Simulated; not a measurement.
# CeFe5, HSE06: a self-consistent calculation at fixed positions

Program: an electronic-structure code (development build), plane waves with its own PAW datasets. The cell is a known structure type with other elements put in, at an estimated volume. It was generated, and needn't be a real material.

## Input

Lengths are in Å, energies in eV and positions fractional. Keys for the starting density, mixing and convergence are left out.

```yaml
crystal:
  lattice:
    - [2.51039201, 4.34812283, 0.0]
    - [-2.51039201, 4.34812283, 0.0]
    - [0.0, 0.0, 4.07424359]
  atoms:
    - { symbol: Ce, position: [0.0, 0.0, 0.0], spin: 1.0 }
    - { symbol: Fe, position: [0.3333, 0.3334, 0.0], spin: -4.0 }
    - { symbol: Fe, position: [0.6666, 0.6667, 0.0], spin: 4.0 }
    - { symbol: Fe, position: [0.5, 0.5, 0.5], spin: -4.0 }
    - { symbol: Fe, position: [0.5, 0.0, 0.5], spin: 4.0 }
    - { symbol: Fe, position: [0.0, 0.5, 0.5], spin: -4.0 }
kpoints:
  mp_grid: { grid: [3, 3, 3], shift: [0, 0, 0] }
magnetization:
  spin_polarized: true
scf:
  occupations: { method: fermi_dirac }
hamiltonian:
  pseudopotentials: { kind: paw }
  xc: hse06
basis:
  ecutwfc: 420
```

## Result

The hybrid ran on the mesh above. Its density was then corrected to a 4×4×5 mesh, by adding the change that a PBE run showed between the two meshes.

- Free energy: -28973.3679 eV per cell, -4828.8947 eV per atom (its zero depends on the PAW datasets)
- Energy extrapolated to zero smearing: -28973.3294 eV per cell
- Valence electrons: 92
- k-points at the start of the run: 10
- Spin: collinear
- Total spin moment of the cell: about -11.7 μB

Electrons near each atom are the smooth valence density's integral over a sphere (radii in Å: Ce 1.40, Fe 1.40). The spheres may overlap, only waves up to 11 Å⁻¹ are summed, and the values aren't ionic charges. The spin moments are the program's own, from other spheres that don't overlap.

| Atom | Electrons | Spin moment, μB |
|---|---|---|
| Ce 1 | 9.48 | 1.41 |
| Fe 2 | 15.86 | -2.89 |
| Fe 3 | 15.86 | -2.89 |
| Fe 4 | 15.85 | -2.98 |
| Fe 5 | 15.86 | -2.95 |
| Fe 6 | 15.86 | -2.95 |

Long-wave Fourier components of the smooth valence density, as its integral over the cell times exp(-iG·r), in electrons:

| h k l | d, Å | Re | Im |
|---|---|---|---|
| 0 1 0 | 4.348 | -19.6 | 0.00 |
| 1 0 0 | 4.348 | -19.6 | 0.00 |
| 1 1 0 | 4.348 | -19.6 | 0.00 |
| 0 0 1 | 4.074 | -6.19 | 0.00 |
| 0 1 1 | 2.973 | 4.55 | 0.00 |
| 0 1 -1 | 2.973 | 4.55 | 0.00 |
| 1 0 1 | 2.973 | 4.55 | 0.00 |
| 1 0 -1 | 2.973 | 4.55 | 0.00 |
| 1 1 1 | 2.973 | 4.57 | 0.00 |
| 1 1 -1 | 2.973 | 4.57 | 0.00 |
| 1 -1 0 | 2.510 | 13.4 | 0.01 |
| 1 2 0 | 2.510 | 13.5 | -0.01 |
| 2 1 0 | 2.510 | 13.5 | 0.01 |
| 0 2 0 | 2.174 | 20.1 | 0.01 |

This state isn't known to be the ground state. A hybrid can settle in a wrong state on a partly filled d or f shell, so these values are doubtful.
